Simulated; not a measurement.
# IrTm, PBE: a self-consistent calculation at fixed positions

Program: an electronic-structure code (development build), plane waves with its own PAW datasets. The cell is a known structure type with other elements put in, at an estimated volume. It was generated, and needn't be a real material.

## Input

Lengths are in Å, energies in eV and positions fractional. Keys for the starting density, mixing and convergence are left out.

```yaml
crystal:
  lattice:
    - [3.343212, 0.0, 0.0]
    - [0.0, 3.343212, 0.0]
    - [0.0, 0.0, 3.343212]
  atoms:
    - { symbol: Ir, position: [0.0, 0.0, 0.0] }
    - { symbol: Tm, position: [0.5, 0.5, 0.5] }
kpoints:
  mp_grid: { grid: [5, 5, 5], shift: [0.0, 0.0, 0.0] }
magnetization:
  spin_polarized: false
scf:
  occupations: { method: gaussian, width: 0.0174 }
  lower_state_search: "off"
hamiltonian:
  pseudopotentials: { kind: paw }
  xc: pbe
basis:
  ecutwfc: 420
```

## Result

- Free energy: -24847.4660 eV per cell, -12423.7330 eV per atom (its zero depends on the PAW datasets)
- Energy extrapolated to zero smearing: -24847.4654 eV per cell
- Valence electrons: 40
- k-points at the start of the run: 10
- Spin: not polarised

Electrons near each atom are the smooth valence density's integral over a sphere (radii in Å: Ir 1.40, Tm 1.40). The spheres may overlap, only waves up to 11 Å⁻¹ are summed, and the values aren't ionic charges.

| Atom | Electrons |
|---|---|
| Ir 1 | 15.96 |
| Tm 2 | 21.15 |

Long-wave Fourier components of the smooth valence density, as its integral over the cell times exp(-iG·r), in electrons:

| h k l | d, Å | Re | Im |
|---|---|---|---|
| 0 0 1 | 3.343 | -5.71 | 0.00 |
| 0 1 0 | 3.343 | -5.71 | 0.00 |
| 1 0 0 | 3.343 | -5.71 | 0.00 |
| 0 1 1 | 2.364 | 20.8 | 0.00 |
| 0 1 -1 | 2.364 | 20.8 | 0.00 |
| 1 0 1 | 2.364 | 20.8 | 0.00 |
| 1 0 -1 | 2.364 | 20.8 | 0.00 |
| 1 1 0 | 2.364 | 20.8 | 0.00 |
| 1 -1 0 | 2.364 | 20.8 | 0.00 |
| 1 1 1 | 1.930 | -5.91 | 0.00 |
| 1 1 -1 | 1.930 | -5.91 | 0.00 |
| 1 -1 1 | 1.930 | -5.91 | 0.00 |
| 1 -1 -1 | 1.930 | -5.91 | 0.00 |
| 0 0 2 | 1.672 | 13.3 | 0.00 |

This state isn't known to be the ground state.
